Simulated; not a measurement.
# NiOs7Zr4, PBE: a self-consistent calculation at fixed positions

Program: an electronic-structure code (development build), plane waves with its own PAW datasets. The cell is a crystal's, with a point defect. It was generated, and needn't be a real material.

## Input

Lengths are in Å, energies in eV and positions fractional. Keys for the starting density, mixing and convergence are left out.

```yaml
crystal:
  lattice:
    - [5.126516, -0.01205, -0.066991]
    - [-2.573694, 4.56107, 0.080298]
    - [-0.110072, 0.088797, 8.512144]
  atoms:
    - { symbol: Ni, position: [0.836878, 0.696428, 0.23989] }
    - { symbol: Os, position: [0.2261, 0.878399, 0.754734] }
    - { symbol: Os, position: [0.323636, 0.131702, 0.218405] }
    - { symbol: Os, position: [0.228377, 0.37248, 0.751339] }
    - { symbol: Os, position: [0.777038, 0.15592, 0.24472] }
    - { symbol: Os, position: [0.652593, 0.809607, 0.782862] }
    - { symbol: Zr, position: [0.32528, 0.648425, 0.052097] }
    - { symbol: Zr, position: [0.675233, 0.371613, 0.570434] }
    - { symbol: Zr, position: [0.31087, 0.659843, 0.450007] }
    - { symbol: Zr, position: [0.668201, 0.266944, 0.947319] }
    - { symbol: Os, position: [0.010274, 0.987672, 0.00947] }
    - { symbol: Os, position: [0.914695, 0.997071, 0.480878] }
kpoints:
  mp_grid: { grid: [4, 4, 2], shift: [0.0, 0.0, 0.5] }
magnetization:
  spin_polarized: false
scf:
  occupations: { method: fermi_dirac }
  lower_state_search: "off"
hamiltonian:
  pseudopotentials: { kind: paw }
  xc: pbe
basis:
  ecutwfc: 420
```

## Result

- Free energy: -102267.0569 eV per cell, -8522.2547 eV per atom (its zero depends on the PAW datasets)
- Energy extrapolated to zero smearing: -102266.8854 eV per cell
- Valence electrons: 178
- k-points at the start of the run: 16
- Spin: not polarised

Electrons near each atom are the smooth valence density's integral over a sphere (radii in Å: Ni 1.38, Os 1.40, Zr 1.40). The spheres may overlap, only waves up to 11 Å⁻¹ are summed, and the values aren't ionic charges.

| Atom | Electrons |
|---|---|
| Ni 1 | 18.09 |
| Os 2 | 15.20 |
| Os 3 | 15.47 |
| Os 4 | 15.29 |
| Os 5 | 15.38 |
| Os 6 | 15.46 |
| Zr 7 | 10.21 |
| Zr 8 | 10.08 |
| Zr 9 | 10.09 |
| Zr 10 | 10.33 |
| Os 11 | 15.46 |
| Os 12 | 15.01 |

Long-wave Fourier components of the smooth valence density, as its integral over the cell times exp(-iG·r), in electrons:

| h k l | d, Å | Re | Im |
|---|---|---|---|
| 0 0 1 | 8.509 | 8.61 | -3.78 |
| 0 1 0 | 4.554 | 23.0 | 7.31 |
| 1 -1 0 | 4.475 | 17.1 | 0.58 |
| 1 0 0 | 4.459 | 8.88 | 5.36 |
| 0 0 2 | 4.254 | -24.7 | -1.76 |
| 0 1 1 | 4.050 | 1.64 | -7.19 |
| 1 -1 -1 | 4.015 | 15.0 | -3.93 |
| 0 1 -1 | 3.981 | 10.6 | 5.77 |
| 1 0 -1 | 3.970 | -19.9 | 5.15 |
| 1 0 1 | 3.929 | 17.5 | -16.0 |
| 1 -1 1 | 3.908 | -12.8 | -6.42 |
| 0 1 2 | 3.141 | -5.35 | -1.28 |
| 1 -1 -2 | 3.135 | 7.16 | 11.9 |
| 1 0 -2 | 3.097 | 10.2 | 1.16 |

This state isn't known to be the ground state.
